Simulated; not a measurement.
# B5Cd3Ca2, PBE: a self-consistent calculation at fixed positions

Program: an electronic-structure code (development build), plane waves with its own PAW datasets. The cell is a known structure type with other elements put in, at an estimated volume. It was generated, and needn't be a real material.

## Input

Lengths are in Å, energies in eV and positions fractional. Keys for the starting density, mixing and convergence are left out.

```yaml
crystal:
  lattice:
    - [0.0, 4.331875, 0.0]
    - [0.607261, -2.165938, 5.531224]
    - [7.08349, -2.165938, 0.0]
  atoms:
    - { symbol: B, position: [0.39, 0.99, 0.29] }
    - { symbol: B, position: [0.11, 0.01, 0.71] }
    - { symbol: B, position: [0.487, 0.0, 0.894] }
    - { symbol: B, position: [0.593, 0.0, 0.106] }
    - { symbol: B, position: [0.69, 0.5, 0.5] }
    - { symbol: Cd, position: [0.8694, 0.8659, 0.4025] }
    - { symbol: Cd, position: [0.601, 0.1341, 0.5975] }
    - { symbol: Cd, position: [0.0, 0.0, 0.0] }
    - { symbol: Ca, position: [0.0541, 0.4424, 0.2398] }
    - { symbol: Ca, position: [0.3719, 0.5576, 0.7602] }
kpoints:
  mp_grid: { grid: [5, 3, 3], shift: [0.5, 0.0, 0.5] }
magnetization:
  spin_polarized: false
scf:
  occupations: { method: methfessel_paxton, width: 0.1861 }
  lower_state_search: "off"
hamiltonian:
  pseudopotentials: { kind: paw }
  xc: pbe
basis:
  ecutwfc: 420
```

## Result

- Free energy: -29169.0344 eV per cell, -2916.9034 eV per atom (its zero depends on the PAW datasets)
- Energy extrapolated to zero smearing: -29169.0352 eV per cell
- Valence electrons: 95
- k-points at the start of the run: 23
- Spin: not polarised

Electrons near each atom are the smooth valence density's integral over a sphere (radii in Å: B 1.15, Cd 1.40, Ca 1.40). The spheres may overlap, only waves up to 11 Å⁻¹ are summed, and the values aren't ionic charges.

| Atom | Electrons |
|---|---|
| B 1 | 2.69 |
| B 2 | 2.69 |
| B 3 | 3.29 |
| B 4 | 3.29 |
| B 5 | 2.67 |
| Cd 6 | 19.15 |
| Cd 7 | 19.15 |
| Cd 8 | 19.21 |
| Ca 9 | 8.40 |
| Ca 10 | 8.40 |

Long-wave Fourier components of the smooth valence density, as its integral over the cell times exp(-iG·r), in electrons:

| h k l | d, Å | Re | Im |
|---|---|---|---|
| 0 0 1 | 7.041 | -10.6 | 0.00 |
| 0 1 0 | 5.531 | 33.0 | 0.00 |
| 0 1 1 | 4.600 | 11.6 | 0.00 |
| 0 1 -1 | 4.136 | -6.80 | 0.00 |
| 1 -1 -1 | 3.919 | 11.0 | 13.8 |
| 1 0 0 | 3.919 | 11.0 | 13.8 |
| 1 0 -1 | 3.837 | 10.4 | 3.79 |
| 1 -1 0 | 3.837 | 10.4 | 3.79 |
| 0 0 2 | 3.521 | 11.8 | 0.00 |
| 0 1 2 | 3.129 | 7.39 | 0.00 |
| 1 -1 -2 | 3.121 | 17.5 | -34.7 |
| 1 0 1 | 3.121 | 17.5 | -34.7 |
| 1 0 -2 | 3.001 | 10.8 | -1.55 |
| 1 -1 1 | 3.001 | 10.8 | -1.55 |

This state isn't known to be the ground state.
